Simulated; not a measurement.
# CrIr3, PBE: a self-consistent calculation at fixed positions

Program: an electronic-structure code (development build), plane waves with its own PAW datasets. The cell is a known structure type with other elements put in, at an estimated volume. It was generated, and needn't be a real material.

## Input

Lengths are in Å, energies in eV and positions fractional. Keys for the starting density, mixing and convergence are left out.

```yaml
crystal:
  lattice:
    - [3.81919731, 0.0, 0.0]
    - [0.0, 3.81919731, 0.0]
    - [0.0, 0.0, 3.81919731]
  atoms:
    - { symbol: Cr, position: [0.0, 0.0, 0.0], spin: 3, spin_axis: [0.44721, 0.0, 0.89443] }
    - { symbol: Ir, position: [0.0, 0.5, 0.5], spin: 1, spin_axis: [0.44721, 0.0, -0.89443] }
    - { symbol: Ir, position: [0.5, 0.0, 0.5], spin: 1, spin_axis: [0.44721, 0.0, 0.89443] }
    - { symbol: Ir, position: [0.5, 0.5, 0.0], spin: 1, spin_axis: [0.44721, 0.0, -0.89443] }
kpoints:
  mp_grid: { grid: [5, 5, 5], shift: [0.0, 0.0, 0.0] }
magnetization:
  noncollinear: true
  spin_orbit: false
scf:
  occupations: { method: fermi_dirac }
hamiltonian:
  pseudopotentials: { kind: paw }
  xc: pbe
basis:
  ecutwfc: 420
```

## Result

- Free energy: -39184.6790 eV per cell, -9796.1698 eV per atom (its zero depends on the PAW datasets)
- Energy extrapolated to zero smearing: -39184.6433 eV per cell
- Valence electrons: 65
- k-points at the start of the run: 18
- Spin: spinor wavefunctions
- Total spin moment of the cell: about (0.6, 0.0, 1.3) μB

Electrons near each atom are the smooth valence density's integral over a sphere (radii in Å: Cr 1.40, Ir 1.40). The spheres may overlap, only waves up to 11 Å⁻¹ are summed, and the values aren't ionic charges. The spin moments are the program's own, under a smooth weight round each atom that overlaps its neighbours', so an atom can show some of a neighbour's spin and they needn't add up to the total.

| Atom | Electrons | Spin moment (x, y, z), μB |
|---|---|---|
| Cr 1 | 13.65 | 0.68, 0.00, 1.51 |
| Ir 2 | 16.20 | -0.05, 0.00, -0.11 |
| Ir 3 | 16.20 | -0.05, 0.00, -0.11 |
| Ir 4 | 16.20 | -0.05, 0.00, -0.11 |

Long-wave Fourier components of the smooth valence density, as its integral over the cell times exp(-iG·r), in electrons:

| h k l | d, Å | Re | Im |
|---|---|---|---|
| 0 0 1 | 3.819 | -1.29 | 0.00 |
| 0 1 0 | 3.819 | -1.29 | 0.00 |
| 1 0 0 | 3.819 | -1.29 | 0.00 |
| 0 1 1 | 2.701 | -0.18 | 0.00 |
| 0 1 -1 | 2.701 | -0.18 | 0.00 |
| 1 0 1 | 2.701 | -0.18 | 0.00 |
| 1 0 -1 | 2.701 | -0.18 | 0.00 |
| 1 1 0 | 2.701 | -0.18 | 0.00 |
| 1 -1 0 | 2.701 | -0.18 | 0.00 |
| 1 1 1 | 2.205 | 27.2 | 0.00 |
| 1 1 -1 | 2.205 | 27.2 | 0.00 |
| 1 -1 1 | 2.205 | 27.2 | 0.00 |
| 1 -1 -1 | 2.205 | 27.2 | 0.00 |
| 0 0 2 | 1.910 | 21.7 | 0.00 |

This state isn't known to be the ground state.
